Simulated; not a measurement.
# S2Pd4, r2SCANh: a self-consistent calculation at fixed positions

Program: an electronic-structure code (development build), plane waves with its own PAW datasets. The cell is a known structure type with other elements put in, at an estimated volume. It was generated, and needn't be a real material.

## Input

Lengths are in Å, energies in eV and positions fractional. Keys for the starting density, mixing and convergence are left out.

```yaml
crystal:
  lattice:
    - [-2.10280943, 3.23878329, 3.68220194]
    - [4.20561886, 0.0, 0.0]
    - [2.10280943, 3.23878329, -3.68220194]
  atoms:
    - { symbol: S, position: [0.8, 0.55, 0.7] }
    - { symbol: S, position: [0.2, 0.45, 0.3] }
    - { symbol: Pd, position: [0.22, 0.17, 0.88] }
    - { symbol: Pd, position: [0.62, 0.17, 0.28] }
    - { symbol: Pd, position: [0.78, 0.83, 0.12] }
    - { symbol: Pd, position: [0.38, 0.83, 0.72] }
kpoints:
  mp_grid: { grid: [2, 3, 2], shift: [0, 0, 0] }
magnetization:
  spin_polarized: false
scf:
  occupations: { method: fermi_dirac }
hamiltonian:
  pseudopotentials: { kind: paw }
  xc: r2scanh
basis:
  ecutwfc: 500
```

## Result

The hybrid ran on the mesh above. Its free energy and density were then corrected to a 4×5×4 mesh, by adding the change that an r2SCAN run showed between the two meshes.

- Free energy: -29748.5342 eV per cell, -4958.0890 eV per atom (its zero depends on the PAW datasets)
- Valence electrons: 84
- k-points at the start of the run: 6
- Spin: not polarised

Electrons near each atom are the smooth valence density's integral over a sphere (radii in Å: S 1.32, Pd 1.40). The spheres may overlap, only waves up to 11 Å⁻¹ are summed, and the values aren't ionic charges.

| Atom | Electrons |
|---|---|
| S 1 | 5.03 |
| S 2 | 5.03 |
| Pd 3 | 17.39 |
| Pd 4 | 17.39 |
| Pd 5 | 17.39 |
| Pd 6 | 17.39 |

Long-wave Fourier components of the smooth valence density, as its integral over the cell times exp(-iG·r), in electrons:

| h k l | d, Å | Re | Im |
|---|---|---|---|
| 0 0 1 | 4.864 | 13.7 | 0.00 |
| 1 0 0 | 4.864 | -13.7 | 0.00 |
| 1 0 -1 | 3.682 | -23.1 | 0.00 |
| 0 1 0 | 3.652 | 19.2 | 0.00 |
| 1 -1 -1 | 3.652 | 19.2 | 0.00 |
| 1 0 1 | 3.239 | 34.1 | 0.00 |
| 0 1 -1 | 2.547 | 12.6 | 0.00 |
| 1 1 0 | 2.547 | -12.6 | 0.00 |
| 1 -1 -2 | 2.547 | 12.6 | 0.00 |
| 2 -1 -1 | 2.547 | -12.6 | 0.00 |
| 0 0 2 | 2.432 | -19.1 | 0.00 |
| 2 0 0 | 2.432 | -19.1 | 0.00 |
| 0 1 2 | 2.423 | 17.8 | 0.00 |
| 1 1 1 | 2.423 | 17.8 | 0.00 |

This state isn't known to be the ground state.
